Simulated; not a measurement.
# Re4Co4B4, PBE: a self-consistent calculation at fixed positions

Program: an electronic-structure code (development build), plane waves with its own PAW datasets. The cell matches entry 1511055 of the Crystallography Open Database, at 0.984 times its volume per atom.

## Input

Lengths are in Å, energies in eV and positions fractional. Keys for the starting density, mixing and convergence are left out.

```yaml
crystal:
  lattice:
    - [5.617046, 0.0, 0.0]
    - [0.0, 3.203347, 0.0]
    - [0.0, 0.0, 6.51808]
  atoms:
    - { symbol: Re, position: [0.021, 0.25, 0.18] }
    - { symbol: Re, position: [0.479, 0.75, 0.68] }
    - { symbol: Re, position: [0.521, 0.25, 0.32] }
    - { symbol: Re, position: [0.979, 0.75, 0.82] }
    - { symbol: Co, position: [0.142, 0.25, 0.561] }
    - { symbol: Co, position: [0.358, 0.75, 0.061] }
    - { symbol: Co, position: [0.642, 0.25, 0.939] }
    - { symbol: Co, position: [0.858, 0.75, 0.439] }
    - { symbol: B, position: [0.765, 0.25, 0.623] }
    - { symbol: B, position: [0.735, 0.75, 0.123] }
    - { symbol: B, position: [0.265, 0.25, 0.877] }
    - { symbol: B, position: [0.235, 0.75, 0.377] }
kpoints:
  mp_grid: { grid: [3, 6, 3], shift: [0.5, 0.0, 0.5] }
magnetization:
  spin_polarized: false
scf:
  occupations: { method: fermi_dirac }
  lower_state_search: "off"
hamiltonian:
  pseudopotentials: { kind: paw }
  xc: pbe
basis:
  ecutwfc: 420
```

## Result

- Free energy: -64603.7149 eV per cell, -5383.6429 eV per atom (its zero depends on the PAW datasets)
- Energy extrapolated to zero smearing: -64603.5653 eV per cell
- Valence electrons: 140
- k-points at the start of the run: 16
- Spin: not polarised

Electrons near each atom are the smooth valence density's integral over a sphere (radii in Å: Re 1.40, Co 1.39, B 1.15). The spheres may overlap, only waves up to 11 Å⁻¹ are summed, and the values aren't ionic charges.

| Atom | Electrons |
|---|---|
| Re 1 | 14.01 |
| Re 2 | 14.01 |
| Re 3 | 14.01 |
| Re 4 | 14.01 |
| Co 5 | 17.87 |
| Co 6 | 17.87 |
| Co 7 | 17.87 |
| Co 8 | 17.87 |
| B 9 | 3.26 |
| B 10 | 3.26 |
| B 11 | 3.26 |
| B 12 | 3.26 |

Long-wave Fourier components of the smooth valence density, as its integral over the cell times exp(-iG·r), in electrons:

| h k l | d, Å | Re | Im |
|---|---|---|---|
| 1 0 1 | 4.255 | -15.9 | 0.00 |
| 1 0 -1 | 4.255 | -15.9 | 0.00 |
| 0 0 2 | 3.259 | 15.4 | 0.00 |
| 0 1 1 | 2.875 | -6.24 | 0.00 |
| 0 1 -1 | 2.875 | 6.24 | 0.00 |
| 1 0 2 | 2.819 | -24.5 | 0.00 |
| 1 0 -2 | 2.819 | 24.5 | 0.00 |
| 2 0 0 | 2.808 | 14.1 | 0.00 |
| 2 0 1 | 2.579 | 10.0 | 0.00 |
| 2 0 -1 | 2.579 | -10.0 | 0.00 |
| 1 1 1 | 2.559 | 28.8 | 0.00 |
| 1 1 -1 | 2.559 | 28.8 | 0.00 |
| 1 -1 1 | 2.559 | -28.8 | 0.00 |
| 1 -1 -1 | 2.559 | -28.8 | 0.00 |

This state isn't known to be the ground state.
